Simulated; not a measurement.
# AlBr, PBE: a self-consistent calculation at fixed positions

Program: an electronic-structure code (development build), plane waves with its own PAW datasets. The cell is a known structure type with other elements put in, then strained and with its atoms displaced. It was generated, and needn't be a real material.

## Input

Lengths are in Å, energies in eV and positions fractional. Keys for the starting density, mixing and convergence are left out.

```yaml
crystal:
  lattice:
    - [-2.932993, 2.968898, -0.023351]
    - [2.933581, -0.024524, 3.185399]
    - [2.928314, 2.964289, -0.017988]
  atoms:
    - { symbol: Al, position: [0.060557, 0.031308, 0.932557] }
    - { symbol: Br, position: [0.576693, 0.081942, 0.482062] }
kpoints:
  mp_grid: { grid: [5, 6, 5], shift: [0.5, 0.0, 0.5] }
magnetization:
  spin_polarized: false
scf:
  occupations: { method: fermi_dirac }
  lower_state_search: "off"
hamiltonian:
  pseudopotentials: { kind: paw }
  xc: pbe
basis:
  ecutwfc: 420
```

## Result

- Free energy: -3320.7864 eV per cell, -1660.3932 eV per atom (its zero depends on the PAW datasets)
- Energy extrapolated to zero smearing: -3320.7851 eV per cell
- Valence electrons: 10
- k-points at the start of the run: 76
- Spin: not polarised

Electrons near each atom are the smooth valence density's integral over a sphere (radii in Å: Al 1.40, Br 1.40). The spheres may overlap, only waves up to 11 Å⁻¹ are summed, and the values aren't ionic charges.

| Atom | Electrons |
|---|---|
| Al 1 | 1.71 |
| Br 2 | 6.07 |

Long-wave Fourier components of the smooth valence density, as the integral over the cell of the density times exp(-iG·r), in electrons:

| h k l | d, Å | Re | Im |
|---|---|---|---|
| 1 -1 0 | 3.508 | -2.84 | -0.25 |
| 0 0 1 | 3.500 | -2.86 | -0.11 |
| 0 1 1 | 3.472 | -2.53 | 1.53 |
| 1 0 0 | 3.472 | -2.46 | 1.37 |
| 0 1 0 | 3.183 | 3.35 | -1.70 |
| 1 0 1 | 2.966 | 3.07 | -1.05 |
| 1 -1 -1 | 2.931 | 3.12 | -0.39 |
| 1 -1 1 | 2.185 | 1.16 | 0.16 |
| 1 -2 -1 | 2.158 | 0.99 | 0.49 |
| 1 1 1 | 2.155 | 0.68 | -0.86 |
| 1 0 -1 | 2.154 | 0.91 | -0.59 |
| 2 -1 0 | 2.086 | 0.81 | -0.38 |
| 0 1 2 | 2.083 | 0.85 | -0.33 |
| 1 -2 0 | 1.900 | -0.52 | -0.28 |

This state isn't known to be the ground state.
